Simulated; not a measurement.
# Ag2Al2O4, PBE: a self-consistent calculation at fixed positions

Program: an electronic-structure code (development build), plane waves with its own PAW datasets. The cell is disordered. It was generated, and needn't be a real material.

## Input

Lengths are in Å, energies in eV and positions fractional. Keys for the starting density, mixing and convergence are left out.

```yaml
crystal:
  lattice:
    - [5.171464, 0.299837, 0.271475]
    - [-0.810106, 5.383929, 0.093945]
    - [0.095746, -0.635398, 2.944098]
  atoms:
    - { symbol: Ag, position: [0.681091, 0.423243, 0.202035] }
    - { symbol: Ag, position: [0.364603, 0.005277, 0.257665] }
    - { symbol: Al, position: [0.173417, 0.409712, 0.182032] }
    - { symbol: Al, position: [0.912329, 0.122681, 0.572566] }
    - { symbol: O, position: [0.617225, 0.847357, 0.665364] }
    - { symbol: O, position: [0.757878, 0.818253, 0.136671] }
    - { symbol: O, position: [0.298608, 0.707502, 0.661713] }
    - { symbol: O, position: [0.991287, 0.589181, 0.772416] }
kpoints:
  mp_grid: { grid: [4, 4, 6], shift: [0.0, 0.0, 0.0] }
magnetization:
  spin_polarized: false
scf:
  occupations: { method: fermi_dirac }
  lower_state_search: "off"
hamiltonian:
  pseudopotentials: { kind: paw }
  xc: pbe
basis:
  ecutwfc: 420
```

## Result

- Free energy: -18511.8868 eV per cell, -2313.9858 eV per atom (its zero depends on the PAW datasets)
- Energy extrapolated to zero smearing: -18511.8570 eV per cell
- Valence electrons: 68
- k-points at the start of the run: 52
- Spin: not polarised

Electrons near each atom are the smooth valence density's integral over a sphere (radii in Å: Ag 1.40, Al 1.40, O 0.95). The spheres may overlap, only waves up to 11 Å⁻¹ are summed, and the values aren't ionic charges.

| Atom | Electrons |
|---|---|
| Ag 1 | 18.40 |
| Ag 2 | 18.43 |
| Al 3 | 2.72 |
| Al 4 | 2.58 |
| O 5 | 5.66 |
| O 6 | 5.63 |
| O 7 | 5.62 |
| O 8 | 5.66 |

Long-wave Fourier components of the smooth valence density, as the integral over the cell of the density times exp(-iG·r), in electrons:

| h k l | d, Å | Re | Im |
|---|---|---|---|
| 0 1 0 | 5.323 | 1.00 | 6.89 |
| 1 0 0 | 5.159 | -15.3 | 6.04 |
| 1 -1 0 | 3.858 | -12.6 | -17.4 |
| 1 1 0 | 3.568 | -6.67 | -15.4 |
| 0 0 1 | 2.950 | 1.87 | -16.2 |
| 0 1 -1 | 2.819 | 7.55 | 2.70 |
| 0 2 0 | 2.662 | 12.2 | 9.59 |
| 1 0 1 | 2.623 | 6.44 | 18.8 |
| 2 0 0 | 2.579 | -11.5 | 1.81 |
| 1 -1 1 | 2.577 | -17.4 | -6.16 |
| 1 0 -1 | 2.503 | -3.01 | -5.19 |
| 1 -2 0 | 2.444 | 8.95 | 5.74 |
| 2 -1 0 | 2.396 | 3.88 | 15.3 |
| 0 1 1 | 2.394 | -13.2 | -7.15 |

This state isn't known to be the ground state.
